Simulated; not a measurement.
# Sc2GeTeO6, PBE: a self-consistent calculation at fixed positions

Program: an electronic-structure code (development build), plane waves with its own PAW datasets. The cell is a known structure type with other elements put in, then strained and with its atoms displaced. It was generated, and needn't be a real material.

## Input

Lengths are in Å, energies in eV and positions fractional. Keys for the starting density, mixing and convergence are left out.

```yaml
crystal:
  lattice:
    - [2.531865, 4.389496, 0.005257]
    - [-2.517929, 4.38145, -0.007879]
    - [0.007919, -2.925096, 4.851618]
  atoms:
    - { symbol: Sc, position: [0.320425, 0.295292, 0.901332] }
    - { symbol: Sc, position: [0.021862, 0.019393, 0.092825] }
    - { symbol: Ge, position: [0.481605, 0.525769, 0.530232] }
    - { symbol: Te, position: [0.814436, 0.833167, 0.452035] }
    - { symbol: O, position: [0.870593, 0.625536, 0.742454] }
    - { symbol: O, position: [0.221159, 0.88092, 0.719449] }
    - { symbol: O, position: [0.59741, 0.235631, 0.714629] }
    - { symbol: O, position: [0.07338, 0.476923, 0.277792] }
    - { symbol: O, position: [0.717244, 0.093534, 0.273641] }
    - { symbol: O, position: [0.445971, 0.730993, 0.278525] }
kpoints:
  mp_grid: { grid: [4, 4, 4], shift: [0.0, 0.0, 0.0] }
magnetization:
  spin_polarized: false
scf:
  occupations: { method: fermi_dirac }
  lower_state_search: "off"
hamiltonian:
  pseudopotentials: { kind: paw }
  xc: pbe
basis:
  ecutwfc: 420
```

## Result

- Free energy: -18948.2888 eV per cell, -1894.8289 eV per atom (its zero depends on the PAW datasets)
- Energy extrapolated to zero smearing: -18948.2163 eV per cell
- Valence electrons: 88
- k-points at the start of the run: 36
- Spin: not polarised

Electrons near each atom are the smooth valence density's integral over a sphere (radii in Å: Sc 1.40, Ge 1.40, Te 1.40, O 0.95). The spheres may overlap, only waves up to 11 Å⁻¹ are summed, and the values aren't ionic charges.

| Atom | Electrons |
|---|---|
| Sc 1 | 10.11 |
| Sc 2 | 10.10 |
| Ge 3 | 14.26 |
| Te 4 | 15.93 |
| O 5 | 5.75 |
| O 6 | 5.88 |
| O 7 | 5.87 |
| O 8 | 5.95 |
| O 9 | 5.97 |
| O 10 | 5.88 |

Long-wave Fourier components of the smooth valence density, as its integral over the cell times exp(-iG·r), in electrons:

| h k l | d, Å | Re | Im |
|---|---|---|---|
| 0 0 1 | 4.851 | -14.4 | -1.14 |
| 1 0 0 | 4.201 | -3.06 | 3.83 |
| 1 1 -1 | 4.200 | -2.82 | -4.78 |
| 0 1 0 | 4.180 | -0.42 | 6.82 |
| 1 1 0 | 3.755 | 6.60 | 14.3 |
| 0 1 -1 | 3.754 | 3.86 | -10.3 |
| 1 0 -1 | 3.747 | 4.80 | -7.02 |
| 1 0 1 | 2.805 | 14.1 | -17.9 |
| 1 1 -2 | 2.801 | 13.7 | 21.8 |
| 0 1 1 | 2.789 | 12.5 | -19.7 |
| 2 1 -1 | 2.534 | 15.6 | 0.10 |
| 1 2 -1 | 2.527 | 16.2 | -0.83 |
| 1 -1 0 | 2.525 | 15.5 | 0.90 |
| 0 1 -2 | 2.428 | -2.44 | 4.72 |

This state isn't known to be the ground state.
